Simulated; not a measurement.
# Au2F11Ca, a composed functional: a self-consistent calculation at fixed positions

Program: an electronic-structure code (development build), plane waves with its own PAW datasets. The cell is a crystal's, with a point defect. It was generated, and needn't be a real material.

## Input

Lengths are in Å, energies in eV and positions fractional. Keys for the starting density, mixing and convergence are left out.

```yaml
crystal:
  lattice:
    - [5.037245, -0.030533, -0.068754]
    - [-0.030533, 5.162104, 0.072648]
    - [-0.115453, 0.121992, 8.776456]
  atoms:
    - { symbol: Au, position: [0.992066, 0.495637, 0.290966] }
    - { symbol: Au, position: [0.49563, 0.99451, 0.716194] }
    - { symbol: F, position: [0.22118, 0.794424, 0.260328] }
    - { symbol: F, position: [0.762072, 0.725312, 0.722843] }
    - { symbol: F, position: [0.724478, 0.228012, 0.270181] }
    - { symbol: F, position: [0.251341, 0.251568, 0.737939] }
    - { symbol: F, position: [0.005758, 0.486247, 0.070907] }
    - { symbol: F, position: [0.509754, 0.992625, 0.942396] }
    - { symbol: F, position: [0.013809, 0.492691, 0.497485] }
    - { symbol: Ca, position: [0.006528, 0.011683, 0.013202] }
    - { symbol: F, position: [0.247338, 0.250639, 0.2788] }
    - { symbol: F, position: [0.249766, 0.745939, 0.725409] }
    - { symbol: F, position: [0.74436, 0.776749, 0.26952] }
    - { symbol: F, position: [0.766202, 0.287873, 0.714927] }
kpoints:
  mp_grid: { grid: [4, 4, 2], shift: [0.0, 0.5, 0.0] }
magnetization:
  spin_polarized: false
scf:
  occupations: { method: fermi_dirac }
  lower_state_search: "off"
hamiltonian:
  pseudopotentials: { kind: paw }
  xc: { exchange: slater, correlation: lyp }
basis:
  ecutwfc: 420
```

## Result

- Free energy: -35894.7423 eV per cell, -2563.9102 eV per atom (its zero depends on the PAW datasets)
- Energy extrapolated to zero smearing: -35894.6556 eV per cell
- Valence electrons: 125
- k-points at the start of the run: 16
- Spin: not polarised

Electrons near each atom are the smooth valence density's integral over a sphere (radii in Å: Au 1.40, F 0.96, Ca 1.40). The spheres may overlap, only waves up to 11 Å⁻¹ are summed, and the values aren't ionic charges.

| Atom | Electrons |
|---|---|
| Au 1 | 19.02 |
| Au 2 | 18.73 |
| F 3 | 6.62 |
| F 4 | 6.60 |
| F 5 | 6.60 |
| F 6 | 6.67 |
| F 7 | 6.66 |
| F 8 | 6.65 |
| F 9 | 6.66 |
| Ca 10 | 8.16 |
| F 11 | 6.69 |
| F 12 | 6.72 |
| F 13 | 6.62 |
| F 14 | 6.56 |

Long-wave Fourier components of the smooth valence density, as its integral over the cell times exp(-iG·r), in electrons:

| h k l | d, Å | Re | Im |
|---|---|---|---|
| 0 0 1 | 8.771 | -1.28 | -1.20 |
| 0 1 0 | 5.160 | 2.14 | -1.17 |
| 1 0 0 | 5.036 | 14.8 | -0.29 |
| 0 1 1 | 4.503 | 12.8 | 26.7 |
| 1 0 -1 | 4.418 | -1.28 | 32.1 |
| 0 1 -1 | 4.395 | 15.6 | -26.2 |
| 0 0 2 | 4.386 | -51.7 | -2.10 |
| 1 0 1 | 4.318 | 0.72 | -33.1 |
| 1 -1 0 | 3.625 | -36.7 | -1.26 |
| 1 1 0 | 3.584 | -37.6 | -2.79 |
| 1 -1 -1 | 3.397 | 6.76 | 1.73 |
| 0 1 2 | 3.389 | 0.88 | -3.74 |
| 1 0 -2 | 3.352 | 9.68 | -1.93 |
| 1 1 1 | 3.318 | 10.2 | -0.98 |

This state isn't known to be the ground state.
